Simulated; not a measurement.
# S2RbRu2, PBE +U: a self-consistent calculation at fixed positions

Program: an electronic-structure code (development build), plane waves with its own PAW datasets. The cell is a known structure type with other elements put in, then strained and with its atoms displaced. It was generated, and needn't be a real material.

## Input

Lengths are in Å, energies in eV and positions fractional. Keys for the starting density, mixing and convergence are left out.

```yaml
crystal:
  lattice:
    - [0.009151, 3.963717, -0.021671]
    - [4.004776, 0.009151, -0.036193]
    - [2.068203, 2.023102, -6.788315]
  atoms:
    - { symbol: S, position: [0.399439, 0.272945, 0.325561] }
    - { symbol: S, position: [0.666246, 0.628982, 0.715913] }
    - { symbol: Rb, position: [0.03295, 0.004588, 0.001462] }
    - { symbol: Ru, position: [0.704395, 0.216463, 0.510634], spin: 2.0 }
    - { symbol: Ru, position: [0.270109, 0.741531, 0.529629], spin: 2.0 }
kpoints:
  mp_grid: { grid: [5, 5, 3], shift: [0.5, 0.5, 0.0] }
magnetization:
  spin_polarized: true
scf:
  occupations: { method: fermi_dirac, width: 0.1376 }
hamiltonian:
  pseudopotentials: { kind: paw }
  xc: pbe
  hubbard:
    projectors: all-electron-ortho-atomic
    sites: [{ species: Ru, l: d, u: 3.86, j: 0.74 }]
basis:
  ecutwfc: 420
```

## Result

- Free energy: -16824.6119 eV per cell, -3364.9224 eV per atom (its zero depends on the PAW datasets)
- Energy extrapolated to zero smearing: -16824.5499 eV per cell
- Valence electrons: 53
- k-points at the start of the run: 38
- Spin: collinear
- Total spin moment of the cell: about 0.1 μB

Electrons near each atom are the smooth valence density's integral over a sphere (radii in Å: S 1.32, Rb 1.40, Ru 1.40). The spheres may overlap, only waves up to 11 Å⁻¹ are summed, and the values aren't ionic charges. The spin moments are the program's own, from other spheres that don't overlap.

| Atom | Electrons | Spin moment, μB |
|---|---|---|
| S 1 | 5.90 | -0.01 |
| S 2 | 5.57 | 0.00 |
| Rb 3 | 7.47 | 0.00 |
| Ru 4 | 15.60 | 0.20 |
| Ru 5 | 15.50 | -0.12 |

Long-wave Fourier components of the smooth valence density, as its integral over the cell times exp(-iG·r), in electrons:

| h k l | d, Å | Re | Im |
|---|---|---|---|
| 0 0 1 | 6.758 | -24.5 | 4.01 |
| 0 1 1 | 3.858 | -2.84 | -1.11 |
| 0 1 0 | 3.821 | 4.21 | -0.88 |
| 1 0 1 | 3.814 | 8.20 | -0.32 |
| 1 0 0 | 3.792 | -4.23 | -0.53 |
| 0 0 2 | 3.379 | 20.5 | -4.10 |
| 0 1 2 | 3.020 | 12.7 | -0.49 |
| 1 0 2 | 2.992 | 2.32 | -2.11 |
| 0 1 -1 | 2.966 | 8.22 | 1.95 |
| 1 0 -1 | 2.960 | 11.3 | -0.52 |
| 1 1 1 | 2.823 | -8.75 | -2.56 |
| 1 -1 0 | 2.811 | -10.4 | -2.00 |
| 1 1 2 | 2.624 | 17.7 | -1.28 |
| 1 -1 -1 | 2.600 | 19.8 | 0.78 |

This state isn't known to be the ground state.
